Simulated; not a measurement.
# Ho3NdIn6, a composed functional: a self-consistent calculation at fixed positions

Program: an electronic-structure code (development build), plane waves with its own PAW datasets. The cell is a crystal's, with a point defect. It was generated, and needn't be a real material.

## Input

Lengths are in Å, energies in eV and positions fractional. Keys for the starting density, mixing and convergence are left out.

```yaml
crystal:
  lattice:
    - [7.722105, -0.024123, -0.073636]
    - [-0.024123, 7.725364, 0.047148]
    - [-0.042217, 0.027031, 4.379335]
  atoms:
    - { symbol: Ho, position: [0.189209, 0.638816, 0.560757] }
    - { symbol: Nd, position: [0.272967, 0.171234, 0.494647] }
    - { symbol: Ho, position: [0.832626, 0.29679, 0.474784] }
    - { symbol: Ho, position: [0.681249, 0.792455, 0.541353] }
    - { symbol: In, position: [0.966636, 0.030718, 0.043244] }
    - { symbol: In, position: [0.512092, 0.460876, 0.064372] }
    - { symbol: In, position: [0.386185, 0.931985, 0.030637] }
    - { symbol: In, position: [0.1212, 0.405916, 0.988169] }
    - { symbol: In, position: [0.652463, 0.179136, 0.921108] }
    - { symbol: In, position: [0.84453, 0.610378, 0.09979] }
kpoints:
  mp_grid: { grid: [3, 3, 4], shift: [0.5, 0.5, 0.5] }
magnetization:
  spin_polarized: false
scf:
  occupations: { method: fermi_dirac }
  lower_state_search: "off"
hamiltonian:
  pseudopotentials: { kind: paw }
  xc: { exchange: { slater: 0.45, rpbe: 0.55 }, correlation: pbe }
basis:
  ecutwfc: 420
```

## Result

- Free energy: -73874.3354 eV per cell, -7387.4335 eV per atom (its zero depends on the PAW datasets)
- Energy extrapolated to zero smearing: -73872.9836 eV per cell
- Valence electrons: 155
- k-points at the start of the run: 18
- Spin: not polarised

Electrons near each atom are the smooth valence density's integral over a sphere (radii in Å: Ho 1.40, Nd 1.40, In 1.40). The spheres may overlap, only waves up to 11 Å⁻¹ are summed, and the values aren't ionic charges.

| Atom | Electrons |
|---|---|
| Ho 1 | 18.96 |
| Nd 2 | 11.59 |
| Ho 3 | 19.15 |
| Ho 4 | 18.93 |
| In 5 | 11.51 |
| In 6 | 11.56 |
| In 7 | 11.56 |
| In 8 | 11.79 |
| In 9 | 11.85 |
| In 10 | 11.72 |

Long-wave Fourier components of the smooth valence density, as its integral over the cell times exp(-iG·r), in electrons:

| h k l | d, Å | Re | Im |
|---|---|---|---|
| 0 1 0 | 7.725 | -10.1 | -5.82 |
| 1 0 0 | 7.721 | 6.19 | 11.2 |
| 1 -1 0 | 5.478 | -14.3 | 10.4 |
| 1 1 0 | 5.444 | -5.86 | -3.49 |
| 0 0 1 | 4.378 | -2.92 | -1.25 |
| 0 2 0 | 3.862 | -12.0 | -5.75 |
| 2 0 0 | 3.861 | -25.1 | -4.68 |
| 1 0 -1 | 3.840 | -10.6 | 0.85 |
| 0 1 1 | 3.829 | 0.84 | -8.19 |
| 0 1 -1 | 3.789 | 8.53 | -13.7 |
| 1 0 1 | 3.778 | -1.32 | -5.57 |
| 1 -2 0 | 3.463 | 12.7 | -11.9 |
| 2 -1 0 | 3.462 | -8.15 | 17.4 |
| 1 -1 -1 | 3.458 | 18.1 | -4.96 |

This state isn't known to be the ground state.
